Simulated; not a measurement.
# Hf2F, a composed functional: a self-consistent calculation at fixed positions

Program: an electronic-structure code (development build), plane waves with its own PAW datasets. The cell is disordered. It was generated, and needn't be a real material.

## Input

Lengths are in Å, energies in eV and positions fractional. Keys for the starting density, mixing and convergence are left out.

```yaml
crystal:
  lattice:
    - [4.353097, 0.612444, -0.026361]
    - [-0.311286, 3.77193, -0.129159]
    - [0.376869, -0.122052, 3.447424]
  atoms:
    - { symbol: Hf, position: [0.186212, 0.855388, 0.483498] }
    - { symbol: Hf, position: [0.679285, 0.218207, 0.044953] }
    - { symbol: F, position: [0.14669, 0.459451, 0.953353] }
kpoints:
  mp_grid: { grid: [4, 5, 5], shift: [0.5, 0.5, 0.0] }
magnetization:
  spin_polarized: false
scf:
  occupations: { method: fermi_dirac }
  lower_state_search: "off"
hamiltonian:
  pseudopotentials: { kind: paw }
  xc:
    exchange: { pbe: { weight: 1.0, kappa: 1.127, mu: 0.2501 } }
    correlation: lyp
basis:
  ecutwfc: 420
```

## Result

- Free energy: -32333.8198 eV per cell, -10777.9399 eV per atom (its zero depends on the PAW datasets)
- Energy extrapolated to zero smearing: -32333.7623 eV per cell
- Valence electrons: 59
- k-points at the start of the run: 50
- Spin: not polarised

Electrons near each atom are the smooth valence density's integral over a sphere (radii in Å: Hf 1.40, F 0.96). The spheres may overlap, only waves up to 11 Å⁻¹ are summed, and the values aren't ionic charges.

| Atom | Electrons |
|---|---|
| Hf 1 | 23.93 |
| Hf 2 | 23.90 |
| F 3 | 6.75 |

Long-wave Fourier components of the smooth valence density, as its integral over the cell times exp(-iG·r), in electrons:

| h k l | d, Å | Re | Im |
|---|---|---|---|
| 1 0 0 | 4.366 | 2.79 | -5.17 |
| 0 1 0 | 3.767 | 10.6 | -5.22 |
| 0 0 1 | 3.442 | 4.74 | -5.59 |
| 1 1 0 | 2.950 | 26.2 | 9.18 |
| 1 0 1 | 2.847 | -6.52 | 28.1 |
| 1 -1 0 | 2.764 | -25.8 | -13.5 |
| 0 1 -1 | 2.654 | -8.67 | -25.3 |
| 1 0 -1 | 2.578 | -13.1 | 21.7 |
| 0 1 1 | 2.441 | -13.2 | -29.9 |
| 1 -1 1 | 2.301 | -11.4 | 17.0 |
| 1 1 1 | 2.243 | -4.92 | 8.57 |
| 1 1 -1 | 2.236 | -7.08 | 19.4 |
| 2 0 0 | 2.183 | -18.8 | -24.1 |
| 1 -1 -1 | 2.034 | -3.99 | 7.99 |

This state isn't known to be the ground state.
